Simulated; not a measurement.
# Ni4O4H4F4, PBE: a self-consistent calculation at fixed positions

Program: an electronic-structure code (development build), plane waves with its own PAW datasets. The cell is a known structure type with other elements put in, at an estimated volume. It was generated, and needn't be a real material.

## Input

Lengths are in Å, energies in eV and positions fractional. Keys for the starting density, mixing and convergence are left out.

```yaml
crystal:
  lattice:
    - [9.976276, 0.0, 0.0]
    - [0.0, 3.035897, 0.0]
    - [0.0, 0.0, 4.600421]
  atoms:
    - { symbol: Ni, position: [0.13816, 0.75, 0.5313] }
    - { symbol: Ni, position: [0.36184, 0.25, 0.0313] }
    - { symbol: Ni, position: [0.63816, 0.75, 0.9687] }
    - { symbol: Ni, position: [0.86184, 0.25, 0.4687] }
    - { symbol: O, position: [0.449, 0.75, 0.787] }
    - { symbol: O, position: [0.051, 0.25, 0.287] }
    - { symbol: O, position: [0.949, 0.75, 0.713] }
    - { symbol: O, position: [0.551, 0.25, 0.213] }
    - { symbol: H, position: [0.9394, 0.75, 0.9029] }
    - { symbol: H, position: [0.5606, 0.25, 0.4029] }
    - { symbol: H, position: [0.4394, 0.75, 0.5971] }
    - { symbol: H, position: [0.0606, 0.25, 0.0971] }
    - { symbol: F, position: [0.204, 0.25, 0.774] }
    - { symbol: F, position: [0.296, 0.75, 0.274] }
    - { symbol: F, position: [0.704, 0.25, 0.726] }
    - { symbol: F, position: [0.796, 0.75, 0.226] }
kpoints:
  mp_grid: { grid: [2, 6, 4], shift: [0.5, 0.0, 0.0] }
magnetization:
  spin_polarized: false
scf:
  occupations: { method: fermi_dirac, width: 0.0202 }
  lower_state_search: "off"
hamiltonian:
  pseudopotentials: { kind: paw }
  xc: pbe
basis:
  ecutwfc: 420
```

## Result

- Free energy: -28918.8604 eV per cell, -1807.4288 eV per atom (its zero depends on the PAW datasets)
- Energy extrapolated to zero smearing: -28918.8486 eV per cell
- Valence electrons: 128
- k-points at the start of the run: 12
- Spin: not polarised

Electrons near each atom are the smooth valence density's integral over a sphere (radii in Å: Ni 1.38, O 0.95, H 0.66, F 0.96). The spheres may overlap, only waves up to 11 Å⁻¹ are summed, and the values aren't ionic charges.

| Atom | Electrons |
|---|---|
| Ni 1 | 17.79 |
| Ni 2 | 17.79 |
| Ni 3 | 17.79 |
| Ni 4 | 17.79 |
| O 5 | 5.92 |
| O 6 | 5.92 |
| O 7 | 5.92 |
| O 8 | 5.92 |
| H 9 | 1.32 |
| H 10 | 1.32 |
| H 11 | 1.32 |
| H 12 | 1.32 |
| F 13 | 6.72 |
| F 14 | 6.72 |
| F 15 | 6.72 |
| F 16 | 6.72 |

Long-wave Fourier components of the smooth valence density, as its integral over the cell times exp(-iG·r), in electrons:

| h k l | d, Å | Re | Im |
|---|---|---|---|
| 2 0 0 | 4.988 | -12.3 | 0.00 |
| 1 0 1 | 4.178 | -40.2 | 0.00 |
| 1 0 -1 | 4.178 | -40.2 | 0.00 |
| 2 0 1 | 3.382 | 11.2 | 0.00 |
| 2 0 -1 | 3.382 | -11.2 | 0.00 |
| 3 0 1 | 2.695 | 39.2 | 0.00 |
| 3 0 -1 | 2.695 | 39.2 | 0.00 |
| 2 1 0 | 2.593 | 27.8 | 0.00 |
| 2 -1 0 | 2.593 | -27.8 | 0.00 |
| 0 1 1 | 2.534 | -6.72 | 0.00 |
| 0 1 -1 | 2.534 | 6.72 | 0.00 |
| 4 0 0 | 2.494 | -34.2 | 0.00 |
| 1 1 1 | 2.456 | -38.6 | 0.00 |
| 1 1 -1 | 2.456 | -38.6 | 0.00 |

This state isn't known to be the ground state.
